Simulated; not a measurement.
# P2Cl2Ba4, PBE: a self-consistent calculation at fixed positions

Program: an electronic-structure code (development build), plane waves with its own PAW datasets. The cell is strained, with displaced atoms. It was generated, and needn't be a real material.

## Input

Lengths are in Å, energies in eV and positions fractional. Keys for the starting density, mixing and convergence are left out.

```yaml
crystal:
  lattice:
    - [6.975048, 3.769352, -0.244422]
    - [-2.351171, 3.814653, 0.002159]
    - [-2.539629, 1.166816, 7.131106]
  atoms:
    - { symbol: P, position: [0.25382, 0.253532, 0.501183] }
    - { symbol: P, position: [0.750495, 0.74512, 0.509049] }
    - { symbol: Cl, position: [0.989159, 0.97595, 0.00684] }
    - { symbol: Cl, position: [0.503123, 0.513311, 0.010311] }
    - { symbol: Ba, position: [0.140339, 0.641224, 0.730634] }
    - { symbol: Ba, position: [0.622907, 0.10738, 0.749495] }
    - { symbol: Ba, position: [0.356381, 0.889938, 0.260315] }
    - { symbol: Ba, position: [0.868633, 0.344542, 0.262583] }
kpoints:
  mp_grid: { grid: [3, 4, 3], shift: [0.0, 0.5, 0.5] }
magnetization:
  spin_polarized: false
scf:
  occupations: { method: fermi_dirac }
  lower_state_search: "off"
hamiltonian:
  pseudopotentials: { kind: paw }
  xc: pbe
basis:
  ecutwfc: 420
```

## Result

- Free energy: -27481.3480 eV per cell, -3435.1685 eV per atom (its zero depends on the PAW datasets)
- Energy extrapolated to zero smearing: -27481.3446 eV per cell
- Valence electrons: 64
- k-points at the start of the run: 18
- Spin: not polarised

Electrons near each atom are the smooth valence density's integral over a sphere (radii in Å: P 1.39, Cl 1.28, Ba 1.40). The spheres may overlap, only waves up to 11 Å⁻¹ are summed, and the values aren't ionic charges.

| Atom | Electrons |
|---|---|
| P 1 | 4.54 |
| P 2 | 4.45 |
| Cl 3 | 6.26 |
| Cl 4 | 6.27 |
| Ba 5 | 7.42 |
| Ba 6 | 7.42 |
| Ba 7 | 7.41 |
| Ba 8 | 7.42 |

Long-wave Fourier components of the smooth valence density, as its integral over the cell times exp(-iG·r), in electrons:

| h k l | d, Å | Re | Im |
|---|---|---|---|
| 1 0 0 | 7.683 | -0.28 | -0.41 |
| 0 0 1 | 7.079 | 1.16 | -0.39 |
| 1 0 -1 | 5.978 | -0.49 | 2.04 |
| 1 0 1 | 4.672 | -0.51 | 0.24 |
| 0 1 0 | 4.268 | 1.81 | 0.96 |
| 0 1 1 | 4.264 | -1.45 | 0.63 |
| 1 -1 -1 | 3.945 | 5.62 | 0.48 |
| 2 0 0 | 3.841 | 1.09 | 0.58 |
| 2 0 -1 | 3.783 | -4.12 | 0.17 |
| 1 1 0 | 3.763 | 4.96 | 0.58 |
| 1 -1 0 | 3.700 | -4.26 | -0.02 |
| 1 0 -2 | 3.559 | 0.76 | 1.21 |
| 1 1 1 | 3.544 | -4.20 | -0.90 |
| 0 0 2 | 3.539 | -4.12 | -1.09 |

This state isn't known to be the ground state.
